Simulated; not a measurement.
# PbCs2Cl6, a composed functional: a self-consistent calculation at fixed positions

Program: an electronic-structure code (development build), plane waves with its own PAW datasets. The cell is strained, with displaced atoms. It was generated, and needn't be a real material.

## Input

Lengths are in Å, energies in eV and positions fractional. Keys for the starting density, mixing and convergence are left out.

```yaml
crystal:
  lattice:
    - [-0.00968, 5.13317, 5.064775]
    - [5.227254, -0.046169, 5.101263]
    - [5.18439, 5.126794, -0.003304]
  atoms:
    - { symbol: Pb, position: [0.044326, 0.987997, 0.970498] }
    - { symbol: Cs, position: [0.232817, 0.273582, 0.226976] }
    - { symbol: Cs, position: [0.666353, 0.792862, 0.776399] }
    - { symbol: Cl, position: [0.745906, 0.215804, 0.232475] }
    - { symbol: Cl, position: [0.285965, 0.73424, 0.244277] }
    - { symbol: Cl, position: [0.256408, 0.76971, 0.691175] }
    - { symbol: Cl, position: [0.759713, 0.215872, 0.7124] }
    - { symbol: Cl, position: [0.259633, 0.246344, 0.763727] }
    - { symbol: Cl, position: [0.727629, 0.709018, 0.297628] }
kpoints:
  mp_grid: { grid: [2, 2, 2], shift: [0, 0, 0] }
magnetization:
  spin_polarized: false
scf:
  occupations: { method: fermi_dirac }
hamiltonian:
  pseudopotentials: { kind: paw }
  xc: { exchange: pbesol, correlation: pbesol, exx: { coeff: 0.254 } }
basis:
  ecutwfc: 420
```

## Result

The hybrid ran on the mesh above. Its free energy and density were then corrected to a 3×3×3 mesh, by adding the change that a PBEsol run showed between the two meshes.

- Free energy: -29440.0608 eV per cell, -3271.1179 eV per atom (its zero depends on the PAW datasets)
- Valence electrons: 74
- k-points at the start of the run: 8
- Spin: not polarised

Electrons near each atom are the smooth valence density's integral over a sphere (radii in Å: Pb 1.40, Cs 1.40, Cl 1.28). The spheres may overlap, only waves up to 11 Å⁻¹ are summed, and the values aren't ionic charges.

| Atom | Electrons |
|---|---|
| Pb 1 | 11.81 |
| Cs 2 | 6.69 |
| Cs 3 | 6.71 |
| Cl 4 | 6.15 |
| Cl 5 | 6.15 |
| Cl 6 | 6.13 |
| Cl 7 | 6.15 |
| Cl 8 | 6.22 |
| Cl 9 | 6.13 |

Long-wave Fourier components of the smooth valence density, as the integral over the cell of the density times exp(-iG·r), in electrons:

| h k l | d, Å | Re | Im |
|---|---|---|---|
| 0 1 0 | 5.993 | 13.5 | 0.77 |
| 1 0 0 | 5.936 | 5.84 | -3.60 |
| 0 0 1 | 5.928 | 9.29 | 1.69 |
| 1 1 1 | 5.922 | 8.00 | -0.21 |
| 0 1 1 | 5.210 | 10.1 | 4.81 |
| 1 0 1 | 5.153 | 10.1 | -3.68 |
| 1 1 0 | 5.085 | 9.98 | -4.84 |
| 1 -1 0 | 3.682 | 6.76 | 3.23 |
| 1 2 1 | 3.651 | 8.31 | -1.69 |
| 1 1 2 | 3.645 | 9.62 | -6.38 |
| 0 1 -1 | 3.633 | 7.95 | -7.23 |
| 1 0 -1 | 3.627 | 6.58 | -3.75 |
| 2 1 1 | 3.605 | 6.92 | 2.66 |
| 0 2 1 | 3.148 | 4.62 | 3.39 |

This state isn't known to be the ground state.
